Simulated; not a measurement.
# Ba2O6NaOs, PBE: a self-consistent calculation at fixed positions

Program: an electronic-structure code (development build), plane waves with its own PAW datasets. The cell is strained, with displaced atoms. It was generated, and needn't be a real material.

## Input

Lengths are in Å, energies in eV and positions fractional. Keys for the starting density, mixing and convergence are left out.

```yaml
crystal:
  lattice:
    - [-0.028675, 4.03815, 3.9962]
    - [4.431307, -0.094922, 4.062447]
    - [4.496971, 4.17006, -0.160585]
  atoms:
    - { symbol: Ba, position: [0.226272, 0.256693, 0.207867] }
    - { symbol: Ba, position: [0.75109, 0.743753, 0.732962] }
    - { symbol: O, position: [0.754463, 0.229698, 0.22859] }
    - { symbol: O, position: [0.249038, 0.788652, 0.201284] }
    - { symbol: O, position: [0.250083, 0.752553, 0.756008] }
    - { symbol: O, position: [0.760541, 0.191326, 0.782784] }
    - { symbol: O, position: [0.199153, 0.184592, 0.82929] }
    - { symbol: O, position: [0.776886, 0.766903, 0.238992] }
    - { symbol: Na, position: [0.513639, 0.528247, 0.486052] }
    - { symbol: Os, position: [0.003558, 0.991342, 0.003648] }
kpoints:
  mp_grid: { grid: [4, 4, 4], shift: [0.5, 0.0, 0.5] }
magnetization:
  spin_polarized: false
scf:
  occupations: { method: fermi_dirac }
  lower_state_search: "off"
hamiltonian:
  pseudopotentials: { kind: paw }
  xc: pbe
basis:
  ecutwfc: 420
```

## Result

- Free energy: -28177.4659 eV per cell, -2817.7466 eV per atom (its zero depends on the PAW datasets)
- Energy extrapolated to zero smearing: -28177.3901 eV per cell
- Valence electrons: 81
- k-points at the start of the run: 32
- Spin: not polarised

Electrons near each atom are the smooth valence density's integral over a sphere (radii in Å: Ba 1.40, O 0.95, Na 1.40, Os 1.40). The spheres may overlap, only waves up to 11 Å⁻¹ are summed, and the values aren't ionic charges.

| Atom | Electrons |
|---|---|
| Ba 1 | 7.36 |
| Ba 2 | 7.34 |
| O 3 | 5.59 |
| O 4 | 5.73 |
| O 5 | 5.58 |
| O 6 | 5.66 |
| O 7 | 6.02 |
| O 8 | 5.72 |
| Na 9 | 8.64 |
| Os 10 | 16.60 |

Long-wave Fourier components of the smooth valence density, as the integral over the cell of the density times exp(-iG·r), in electrons:

| h k l | d, Å | Re | Im |
|---|---|---|---|
| 0 0 1 | 5.035 | 12.4 | -1.34 |
| 0 1 0 | 4.936 | 11.0 | 2.84 |
| 1 0 0 | 4.818 | 8.56 | 0.75 |
| 1 1 1 | 4.776 | 6.86 | 1.43 |
| 0 1 1 | 4.478 | 18.5 | -3.05 |
| 1 0 1 | 4.147 | 19.1 | -4.53 |
| 1 1 0 | 4.104 | 19.6 | -3.58 |
| 1 0 -1 | 3.059 | 14.9 | -4.37 |
| 1 1 2 | 3.054 | 13.1 | -1.98 |
| 1 -1 0 | 3.031 | 13.8 | 1.18 |
| 0 1 -1 | 3.000 | 16.1 | -5.17 |
| 1 2 1 | 2.993 | 13.4 | -1.38 |
| 2 1 1 | 2.840 | 12.6 | -0.34 |
| 0 1 2 | 2.696 | 2.96 | -0.91 |

This state isn't known to be the ground state.
